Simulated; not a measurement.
# InSiTe3, r2SCAN with spin-orbit coupling: a self-consistent calculation at fixed positions

Program: an electronic-structure code (development build), plane waves with its own PAW datasets. The cell matches entry 1540884 of the Crystallography Open Database, at 0.990 times its volume per atom.

## Input

Lengths are in Å, energies in eV and positions fractional. Keys for the starting density, mixing and convergence are left out.

```yaml
crystal:
  lattice:
    - [3.509188, 6.078091, 0.0]
    - [-3.509188, 6.078091, 0.0]
    - [0.0, 0.0, 7.077186]
  atoms:
    - { symbol: In, position: [0.3333, 0.3334, 0.4999] }
    - { symbol: Si, position: [0.0, 0.0, 0.3382] }
    - { symbol: Te, position: [0.0, 0.6601, 0.23403] }
    - { symbol: Te, position: [0.3399, 0.0, 0.23403] }
    - { symbol: Te, position: [0.6601, 0.3399, 0.23403] }
kpoints:
  mp_grid: { grid: [3, 3, 3], shift: [0.0, 0.0, 0.5] }
magnetization:
  noncollinear: true
  spin_orbit: true
scf:
  occupations: { method: fermi_dirac, width: 0.072 }
hamiltonian:
  pseudopotentials: { kind: paw_fr }
  xc: r2scan
basis:
  ecutwfc: 500
```

## Result

- Free energy: -27190.0291 eV per cell, -5438.0058 eV per atom (its zero depends on the PAW datasets)
- Energy extrapolated to zero smearing: -27189.9931 eV per cell
- Valence electrons: 65
- k-points at the start of the run: 14
- Spin: spinor wavefunctions, with every site's spin moment under 0.01 μB

Electrons near each atom are the smooth valence density's integral over a sphere (radii in Å: In 1.40, Si 1.40, Te 1.40). The spheres may overlap, only waves up to 11 Å⁻¹ are summed, and the values aren't ionic charges.

| Atom | Electrons |
|---|---|
| In 1 | 11.32 |
| Si 2 | 3.22 |
| Te 3 | 14.07 |
| Te 4 | 14.07 |
| Te 5 | 14.07 |

Long-wave Fourier components of the smooth valence density, as the integral over the cell of the density times exp(-iG·r), in electrons:

| h k l | d, Å | Re | Im |
|---|---|---|---|
| 0 0 1 | 7.077 | -8.80 | -45.4 |
| 0 1 0 | 6.078 | -3.70 | -9.53 |
| 1 0 0 | 6.078 | -3.69 | -9.53 |
| 1 1 0 | 6.078 | -3.69 | 9.53 |
| 0 1 1 | 4.611 | 3.83 | 7.54 |
| 0 1 -1 | 4.611 | 3.79 | 9.62 |
| 1 0 1 | 4.611 | 3.82 | 7.54 |
| 1 0 -1 | 4.611 | 3.79 | 9.62 |
| 1 1 1 | 4.611 | 3.79 | -9.62 |
| 1 1 -1 | 4.611 | 3.82 | -7.54 |
| 0 0 2 | 3.539 | -23.6 | -4.89 |
| 1 -1 0 | 3.509 | -5.89 | -27.5 |
| 1 2 0 | 3.509 | -5.89 | -27.5 |
| 2 1 0 | 3.509 | -5.89 | 27.5 |

This state isn't known to be the ground state.
